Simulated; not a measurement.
# Te5YbPd, PBE: a self-consistent calculation at fixed positions

Program: an electronic-structure code (development build), plane waves with its own PAW datasets. The cell is a known structure type with other elements put in, at an estimated volume. It was generated, and needn't be a real material.

## Input

Lengths are in Å, energies in eV and positions fractional. Keys for the starting density, mixing and convergence are left out.

```yaml
crystal:
  lattice:
    - [4.94831942, 0.0, 0.0]
    - [0.0, 4.94831942, 0.0]
    - [0.0, 0.0, 8.01388333]
  atoms:
    - { symbol: Te, position: [0.5, 0.5, 0.0] }
    - { symbol: Yb, position: [0.0, 0.0, 0.0] }
    - { symbol: Pd, position: [0.0, 0.0, 0.5] }
    - { symbol: Te, position: [0.5, 0.0, 0.30078] }
    - { symbol: Te, position: [0.0, 0.5, 0.30078] }
    - { symbol: Te, position: [0.5, 0.0, 0.69922] }
    - { symbol: Te, position: [0.0, 0.5, 0.69922] }
kpoints:
  mp_grid: { grid: [4, 4, 3], shift: [0.0, 0.0, 0.5] }
magnetization:
  spin_polarized: true
scf:
  occupations: { method: fermi_dirac }
hamiltonian:
  pseudopotentials: { kind: paw }
  xc: pbe
basis:
  ecutwfc: 420
```

## Result

- Free energy: -55668.6624 eV per cell, -7952.6661 eV per atom (its zero depends on the PAW datasets)
- Energy extrapolated to zero smearing: -55668.5400 eV per cell
- Valence electrons: 122
- k-points at the start of the run: 12
- Spin: collinear, with every site's spin moment under 0.01 μB

Electrons near each atom are the smooth valence density's integral over a sphere (radii in Å: Te 1.40, Yb 1.40, Pd 1.40). The spheres may overlap, only waves up to 11 Å⁻¹ are summed, and the values aren't ionic charges.

| Atom | Electrons |
|---|---|
| Te 1 | 13.98 |
| Yb 2 | 21.94 |
| Pd 3 | 17.19 |
| Te 4 | 13.98 |
| Te 5 | 13.98 |
| Te 6 | 13.98 |
| Te 7 | 13.98 |

Long-wave Fourier components of the smooth valence density, as its integral over the cell times exp(-iG·r), in electrons:

| h k l | d, Å | Re | Im |
|---|---|---|---|
| 0 0 1 | 8.014 | 1.78 | 0.00 |
| 0 1 0 | 4.948 | 22.6 | 0.00 |
| 1 0 0 | 4.948 | 22.6 | 0.00 |
| 0 1 1 | 4.210 | -6.90 | 0.00 |
| 0 1 -1 | 4.210 | -6.90 | 0.00 |
| 1 0 1 | 4.210 | -6.90 | 0.00 |
| 1 0 -1 | 4.210 | -6.90 | 0.00 |
| 0 0 2 | 4.007 | 7.30 | 0.00 |
| 1 1 0 | 3.499 | -0.86 | 0.00 |
| 1 -1 0 | 3.499 | -0.86 | 0.00 |
| 1 1 1 | 3.207 | 27.0 | 0.00 |
| 1 1 -1 | 3.207 | 27.0 | 0.00 |
| 1 -1 1 | 3.207 | 27.0 | 0.00 |
| 1 -1 -1 | 3.207 | 27.0 | 0.00 |

This state isn't known to be the ground state.
